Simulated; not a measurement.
# Si4N6Na2, PBE: a self-consistent calculation at fixed positions

Program: an electronic-structure code (development build), plane waves with its own PAW datasets. The cell is strained, with displaced atoms. It was generated, and needn't be a real material.

## Input

Lengths are in Å, energies in eV and positions fractional. Keys for the starting density, mixing and convergence are left out.

```yaml
crystal:
  lattice:
    - [4.812578, 2.734072, -0.007309]
    - [4.869502, -2.832029, -0.036498]
    - [0.02257, -0.025878, -4.878701]
  atoms:
    - { symbol: Si, position: [0.031443, 0.32145, 0.001978] }
    - { symbol: Si, position: [0.973643, 0.682704, 0.504925] }
    - { symbol: Si, position: [0.688955, 0.978101, 0.009812] }
    - { symbol: Si, position: [0.31525, 0.024139, 0.508108] }
    - { symbol: "N", position: [0.06888, 0.370908, 0.636906] }
    - { symbol: "N", position: [0.923289, 0.624066, 0.127608] }
    - { symbol: "N", position: [0.625721, 0.927617, 0.636179] }
    - { symbol: "N", position: [0.384334, 0.065344, 0.130651] }
    - { symbol: "N", position: [0.192409, 0.804991, 0.519611] }
    - { symbol: "N", position: [0.80916, 0.201167, 0.021672] }
    - { symbol: Na, position: [0.346196, 0.651176, 0.029115] }
    - { symbol: Na, position: [0.660977, 0.346659, 0.524161] }
kpoints:
  mp_grid: { grid: [4, 4, 4], shift: [0.5, 0.0, 0.5] }
magnetization:
  spin_polarized: false
scf:
  occupations: { method: fermi_dirac }
  lower_state_search: "off"
hamiltonian:
  pseudopotentials: { kind: paw }
  xc: pbe
basis:
  ecutwfc: 420
```

## Result

- Free energy: -7830.2795 eV per cell, -652.5233 eV per atom (its zero depends on the PAW datasets)
- Energy extrapolated to zero smearing: -7830.2795 eV per cell
- Valence electrons: 64
- k-points at the start of the run: 32
- Spin: not polarised

Electrons near each atom are the smooth valence density's integral over a sphere (radii in Å: Si 1.40, N 1.02, Na 1.40). The spheres may overlap, only waves up to 11 Å⁻¹ are summed, and the values aren't ionic charges.

| Atom | Electrons |
|---|---|
| Si 1 | 5.71 |
| Si 2 | 5.42 |
| Si 3 | 5.58 |
| Si 4 | 5.47 |
| N 5 | 5.27 |
| N 6 | 5.27 |
| N 7 | 5.26 |
| N 8 | 5.27 |
| N 9 | 5.21 |
| N 10 | 5.19 |
| Na 11 | 8.41 |
| Na 12 | 8.42 |

Long-wave Fourier components of the smooth valence density, as the integral over the cell of the density times exp(-iG·r), in electrons:

| h k l | d, Å | Re | Im |
|---|---|---|---|
| 0 0 1 | 4.878 | 0.28 | 0.00 |
| 0 1 0 | 4.867 | -1.60 | -0.05 |
| 1 1 0 | 4.840 | 2.80 | -0.61 |
| 1 0 0 | 4.783 | -1.09 | 0.55 |
| 0 1 1 | 3.469 | 2.35 | 3.54 |
| 1 1 1 | 3.451 | -0.24 | -0.13 |
| 1 0 -1 | 3.423 | 2.08 | -4.04 |
| 0 1 -1 | 3.422 | -2.89 | 3.39 |
| 1 1 -1 | 3.421 | -0.58 | 0.69 |
| 1 0 1 | 3.408 | -2.62 | -3.20 |
| 1 2 0 | 2.816 | -11.4 | 0.14 |
| 1 -1 0 | 2.783 | -15.4 | 0.19 |
| 2 1 0 | 2.767 | -9.27 | -0.30 |
| 1 2 1 | 2.453 | -2.42 | 2.15 |

This state isn't known to be the ground state.
